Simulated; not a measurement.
# GaFe13, a composed functional: a self-consistent calculation at fixed positions

Program: an electronic-structure code (development build), plane waves with its own PAW datasets. The system is an isolated atom, molecule or cluster in a periodic box.

## Input

Lengths are in Å, energies in eV and positions fractional. Keys for the starting density, mixing and convergence are left out.

```yaml
crystal:
  lattice:
    - [15.338177, 0.0, 0.0]
    - [0.0, 15.338177, 0.0]
    - [0.0, 0.0, 15.338177]
  atoms:
    - { symbol: Ga, position: [0.5, 0.5, 0.5] }
    - { symbol: Fe, position: [0.620862361, 0.379137639, 0.5] }
    - { symbol: Fe, position: [0.620862361, 0.5, 0.379137639] }
    - { symbol: Fe, position: [0.5, 0.379137639, 0.620862361] }
    - { symbol: Fe, position: [0.620862361, 0.620862361, 0.5] }
    - { symbol: Fe, position: [0.5, 0.620862361, 0.620862361] }
    - { symbol: Fe, position: [0.620862361, 0.5, 0.620862361] }
    - { symbol: Fe, position: [0.379137639, 0.379137639, 0.5] }
    - { symbol: Fe, position: [0.5, 0.379137639, 0.379137639] }
    - { symbol: Fe, position: [0.379137639, 0.620862361, 0.5] }
    - { symbol: Fe, position: [0.5, 0.620862361, 0.379137639] }
    - { symbol: Fe, position: [0.379137639, 0.5, 0.379137639] }
    - { symbol: Fe, position: [0.379137639, 0.620862361, 0.741724721] }
    - { symbol: Fe, position: [0.379137639, 0.5, 0.620862361] }
kpoints:
  mp_grid: { grid: [1, 1, 1], shift: [0.0, 0.0, 0.0] }
magnetization:
  spin_polarized: false
scf:
  occupations: { method: gaussian, width: 0.0163 }
  lower_state_search: "off"
hamiltonian:
  pseudopotentials: { kind: paw }
  xc:
    exchange: { pbe: { weight: 1.0, kappa: 1.099, mu: 0.1406 } }
    correlation: pbe
basis:
  ecutwfc: 420
```

## Result

- Free energy: -61574.6611 eV per cell, -4398.1901 eV per atom (its zero depends on the PAW datasets)
- Energy extrapolated to zero smearing: -61574.6468 eV per cell
- Valence electrons: 221
- k-points at the start of the run: 1
- Spin: not polarised

Electrons near each atom are the smooth valence density's integral over a sphere (radii in Å: Ga 1.40, Fe 1.40). The spheres may overlap, only waves up to 11 Å⁻¹ are summed, and the values aren't ionic charges.

| Atom | Electrons |
|---|---|
| Ga 1 | 12.31 |
| Fe 2 | 15.21 |
| Fe 3 | 15.21 |
| Fe 4 | 15.21 |
| Fe 5 | 15.21 |
| Fe 6 | 15.26 |
| Fe 7 | 15.21 |
| Fe 8 | 15.21 |
| Fe 9 | 15.21 |
| Fe 10 | 15.19 |
| Fe 11 | 15.21 |
| Fe 12 | 15.21 |
| Fe 13 | 14.98 |
| Fe 14 | 15.26 |

Long-wave Fourier components of the smooth valence density, as its integral over the cell times exp(-iG·r), in electrons:

| h k l | d, Å | Re | Im |
|---|---|---|---|
| 0 0 1 | 15.338 | -168 | 15.8 |
| 0 1 0 | 15.338 | -179 | 10.9 |
| 1 0 0 | 15.338 | -179 | -10.9 |
| 0 1 1 | 10.846 | 125 | -11.9 |
| 0 1 -1 | 10.846 | 147 | 10.7 |
| 1 0 1 | 10.846 | 147 | -10.7 |
| 1 0 -1 | 10.846 | 125 | 11.9 |
| 1 1 0 | 10.846 | 151 | 0.00 |
| 1 -1 0 | 10.846 | 136 | 15.5 |
| 1 1 1 | 8.855 | -110 | 15.3 |
| 1 1 -1 | 8.855 | -110 | -15.3 |
| 1 -1 1 | 8.855 | -124 | -0.05 |
| 1 -1 -1 | 8.855 | -93.7 | -1.72 |
| 0 0 2 | 7.669 | 63.9 | -1.77 |

This state isn't known to be the ground state.
